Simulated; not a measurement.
# P2Cu2Th, a composed functional: a self-consistent calculation at fixed positions

Program: an electronic-structure code (development build), plane waves with its own PAW datasets. The cell is strained, with displaced atoms. It was generated, and needn't be a real material.

## Input

Lengths are in Å, energies in eV and positions fractional. Keys for the starting density, mixing and convergence are left out.

```yaml
crystal:
  lattice:
    - [2.004083, 3.485024, -0.053621]
    - [-2.050783, 3.511986, -0.086071]
    - [0.052114, -0.129526, 6.446563]
  atoms:
    - { symbol: P, position: [0.321374, 0.315288, 0.254744] }
    - { symbol: P, position: [0.674209, 0.687468, 0.720953] }
    - { symbol: Cu, position: [0.319198, 0.305002, 0.63363] }
    - { symbol: Cu, position: [0.658926, 0.688123, 0.347688] }
    - { symbol: Th, position: [0.023795, 0.99332, 0.017425] }
kpoints:
  mp_grid: { grid: [5, 5, 3], shift: [0.0, 0.0, 0.5] }
magnetization:
  spin_polarized: false
scf:
  occupations: { method: fermi_dirac }
  lower_state_search: "off"
hamiltonian:
  pseudopotentials: { kind: paw }
  xc: { exchange: r2scan, correlation: pbesol }
basis:
  ecutwfc: 500
```

## Result

- Free energy: -28059.4764 eV per cell, -5611.8953 eV per atom (its zero depends on the PAW datasets)
- Energy extrapolated to zero smearing: -28059.4723 eV per cell
- Valence electrons: 60
- k-points at the start of the run: 38
- Spin: not polarised

Electrons near each atom are the smooth valence density's integral over a sphere (radii in Å: P 1.39, Cu 1.40, Th 1.40). The spheres may overlap, only waves up to 11 Å⁻¹ are summed, and the values aren't ionic charges.

| Atom | Electrons |
|---|---|
| P 1 | 5.00 |
| P 2 | 4.82 |
| Cu 3 | 18.68 |
| Cu 4 | 18.74 |
| Th 5 | 8.60 |

Long-wave Fourier components of the smooth valence density, as its integral over the cell times exp(-iG·r), in electrons:

| h k l | d, Å | Re | Im |
|---|---|---|---|
| 0 0 1 | 6.442 | -14.0 | -2.31 |
| 0 1 0 | 3.527 | -8.01 | -0.01 |
| 1 1 0 | 3.496 | -18.2 | -2.38 |
| 1 0 0 | 3.488 | -12.2 | -1.83 |
| 0 0 2 | 3.221 | -6.59 | -2.46 |
| 0 1 -1 | 3.139 | -7.13 | 0.85 |
| 1 1 -1 | 3.126 | 30.9 | 1.14 |
| 1 0 -1 | 3.075 | -3.79 | -0.52 |
| 1 0 1 | 3.059 | 29.2 | 2.36 |
| 0 1 1 | 3.051 | 28.4 | 1.75 |
| 1 1 1 | 3.023 | 0.96 | -1.43 |
| 0 1 -2 | 2.420 | 28.4 | -1.93 |
| 1 1 -2 | 2.417 | -11.9 | 0.44 |
| 1 0 -2 | 2.374 | 27.5 | -1.06 |

This state isn't known to be the ground state.
